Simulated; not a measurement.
# Si2Mg4, RPBE: a self-consistent calculation at fixed positions

Program: an electronic-structure code (development build), plane waves with its own PAW datasets. The cell is strained, with displaced atoms. It was generated, and needn't be a real material.

## Input

Lengths are in Å, energies in eV and positions fractional. Keys for the starting density, mixing and convergence are left out.

```yaml
crystal:
  lattice:
    - [-3.056167, 6.291879, 3.461772]
    - [3.121541, 0.138113, 3.25092]
    - [3.171746, 3.159775, 0.087908]
  atoms:
    - { symbol: Si, position: [0.000921, 0.016805, 0.984613] }
    - { symbol: Si, position: [0.510374, 0.506768, 0.978902] }
    - { symbol: Mg, position: [0.12704, 0.363618, 0.251106] }
    - { symbol: Mg, position: [0.628301, 0.872065, 0.246409] }
    - { symbol: Mg, position: [0.375226, 0.141438, 0.741528] }
    - { symbol: Mg, position: [0.872249, 0.625981, 0.752418] }
kpoints:
  mp_grid: { grid: [3, 5, 5], shift: [0.5, 0.0, 0.0] }
magnetization:
  spin_polarized: false
scf:
  occupations: { method: gaussian, width: 0.2445 }
  lower_state_search: "off"
hamiltonian:
  pseudopotentials: { kind: paw }
  xc: rpbe
basis:
  ecutwfc: 420
```

## Result

- Free energy: -8984.9709 eV per cell, -1497.4951 eV per atom (its zero depends on the PAW datasets)
- Energy extrapolated to zero smearing: -8984.9623 eV per cell
- Valence electrons: 48
- k-points at the start of the run: 38
- Spin: not polarised

Electrons near each atom are the smooth valence density's integral over a sphere (radii in Å: Si 1.40, Mg 1.40). The spheres may overlap, only waves up to 11 Å⁻¹ are summed, and the values aren't ionic charges.

| Atom | Electrons |
|---|---|
| Si 1 | 3.36 |
| Si 2 | 3.37 |
| Mg 3 | 8.94 |
| Mg 4 | 8.98 |
| Mg 5 | 8.94 |
| Mg 6 | 8.98 |

Long-wave Fourier components of the smooth valence density, as its integral over the cell times exp(-iG·r), in electrons:

| h k l | d, Å | Re | Im |
|---|---|---|---|
| 1 0 0 | 7.404 | -0.06 | 0.38 |
| 0 1 1 | 3.828 | 0.04 | -0.51 |
| 0 1 0 | 3.814 | -0.27 | -0.92 |
| 1 1 1 | 3.756 | 2.88 | 0.02 |
| 1 0 1 | 3.741 | 0.14 | 0.45 |
| 2 0 0 | 3.702 | 2.95 | -0.27 |
| 0 0 1 | 3.622 | 3.36 | 0.42 |
| 1 -1 0 | 3.544 | 5.23 | 0.15 |
| 1 1 0 | 3.255 | -26.4 | -0.07 |
| 1 -1 -1 | 3.129 | -26.2 | 0.17 |
| 2 0 1 | 3.113 | -26.2 | -0.01 |
| 2 1 1 | 3.015 | 0.14 | 0.54 |
| 1 0 -1 | 2.918 | 0.27 | 0.71 |
| 2 -1 0 | 2.807 | -0.11 | -0.33 |

This state isn't known to be the ground state.
